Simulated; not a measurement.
# NH3, CAM-B3LYP: a self-consistent calculation at fixed positions

Program: an electronic-structure code (development build), plane waves with its own PAW datasets. The system is an isolated atom, molecule or cluster in a periodic box.

## Input

Lengths are in Å, energies in eV and positions fractional. Keys for the starting density, mixing and convergence are left out.

```yaml
crystal:
  lattice:
    - [9.16863, 0.0, 0.0]
    - [0.0, 9.574264, 0.0]
    - [0.0, 0.0, 9.674288]
  atoms:
    - { symbol: "N", position: [0.475818399, 0.531667424, 0.518082253] }
    - { symbol: H, position: [0.516745103, 0.513247624, 0.424394494] }
    - { symbol: H, position: [0.447800224, 0.428828202, 0.558271585] }
    - { symbol: H, position: [0.552199776, 0.571171798, 0.575605506] }
kpoints:
  mp_grid: { grid: [1, 1, 1], shift: [0, 0, 0] }
magnetization:
  spin_polarized: false
scf:
  occupations: { method: fermi_dirac }
hamiltonian:
  pseudopotentials: { kind: paw }
  xc: cam_b3lyp
basis:
  ecutwfc: 420
```

## Result

- Free energy: -433.7555 eV per cell, -108.4389 eV per atom (its zero depends on the PAW datasets)
- Valence electrons: 8
- k-points at the start of the run: 1
- Spin: not polarised

Electrons near each atom are the smooth valence density's integral over a sphere (radii in Å: N 1.02, H 0.66). The spheres may overlap, only waves up to 11 Å⁻¹ are summed, and the values aren't ionic charges.

| Atom | Electrons |
|---|---|
| N 1 | 5.44 |
| H 2 | 1.00 |
| H 3 | 0.84 |
| H 4 | 1.05 |

Long-wave Fourier components of the smooth valence density, as its integral over the cell times exp(-iG·r), in electrons:

| h k l | d, Å | Re | Im |
|---|---|---|---|
| 0 0 1 | 9.674 | -7.42 | 0.88 |
| 0 1 0 | 9.574 | -7.38 | 1.14 |
| 1 0 0 | 9.169 | -7.43 | -0.77 |
| 0 1 1 | 6.805 | 6.73 | -1.84 |
| 0 1 -1 | 6.805 | 6.97 | -0.29 |
| 1 0 1 | 6.655 | 7.00 | -0.06 |
| 1 0 -1 | 6.655 | 6.80 | 1.54 |
| 1 1 0 | 6.622 | 6.88 | -0.35 |
| 1 -1 0 | 6.622 | 6.85 | 1.77 |
| 1 1 1 | 5.464 | -6.40 | 0.97 |
| 1 1 -1 | 5.464 | -6.42 | -0.35 |
| 1 -1 1 | 5.464 | -6.56 | -0.92 |
| 1 -1 -1 | 5.464 | -6.15 | -2.43 |
| 0 0 2 | 4.837 | 5.92 | -1.51 |

This state isn't known to be the ground state.
